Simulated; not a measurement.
# Pd2SmAl3, PBE: a self-consistent calculation at fixed positions

Program: an electronic-structure code (development build), plane waves with its own PAW datasets. The cell is strained, with displaced atoms. It was generated, and needn't be a real material.

## Input

Lengths are in Å, energies in eV and positions fractional. Keys for the starting density, mixing and convergence are left out.

```yaml
crystal:
  lattice:
    - [2.7656, 4.427871, 0.072266]
    - [-2.670628, 4.373039, 0.050816]
    - [0.016642, 0.055132, 4.093319]
  atoms:
    - { symbol: Pd, position: [0.300449, 0.365991, 0.027221] }
    - { symbol: Pd, position: [0.626125, 0.699456, 0.007537] }
    - { symbol: Sm, position: [0.013491, 0.000417, 0.999426] }
    - { symbol: Al, position: [0.49567, 0.532471, 0.479349] }
    - { symbol: Al, position: [0.472018, 0.006979, 0.507044] }
    - { symbol: Al, position: [0.02802, 0.504856, 0.481697] }
kpoints:
  mp_grid: { grid: [4, 4, 5], shift: [0.0, 0.5, 0.5] }
magnetization:
  spin_polarized: false
scf:
  occupations: { method: fermi_dirac }
  lower_state_search: "off"
hamiltonian:
  pseudopotentials: { kind: paw }
  xc: pbe
basis:
  ecutwfc: 420
```

## Result

- Free energy: -23801.6248 eV per cell, -3966.9375 eV per atom (its zero depends on the PAW datasets)
- Energy extrapolated to zero smearing: -23801.2338 eV per cell
- Valence electrons: 61
- k-points at the start of the run: 40
- Spin: not polarised

Electrons near each atom are the smooth valence density's integral over a sphere (radii in Å: Pd 1.40, Sm 1.40, Al 1.40). The spheres may overlap, only waves up to 11 Å⁻¹ are summed, and the values aren't ionic charges.

| Atom | Electrons |
|---|---|
| Pd 1 | 17.72 |
| Pd 2 | 17.68 |
| Sm 3 | 13.79 |
| Al 4 | 2.72 |
| Al 5 | 2.57 |
| Al 6 | 2.62 |

Long-wave Fourier components of the smooth valence density, as its integral over the cell times exp(-iG·r), in electrons:

| h k l | d, Å | Re | Im |
|---|---|---|---|
| 1 0 0 | 4.667 | -4.71 | -5.22 |
| 0 1 0 | 4.582 | -4.08 | 3.31 |
| 1 1 0 | 4.399 | -3.79 | -1.55 |
| 0 0 1 | 4.092 | 35.3 | -3.33 |
| 1 0 1 | 3.110 | -4.11 | -2.13 |
| 0 1 1 | 3.064 | -3.06 | 4.16 |
| 1 0 -1 | 3.045 | -1.03 | -4.21 |
| 0 1 -1 | 3.040 | -1.15 | 0.65 |
| 1 1 1 | 3.038 | -0.68 | 0.16 |
| 1 1 -1 | 2.956 | -3.24 | -2.35 |
| 1 -1 0 | 2.718 | 26.7 | 8.52 |
| 2 1 0 | 2.603 | 26.8 | 4.19 |
| 1 2 0 | 2.559 | 26.8 | -4.25 |
| 2 0 0 | 2.334 | -1.02 | -4.84 |

This state isn't known to be the ground state.
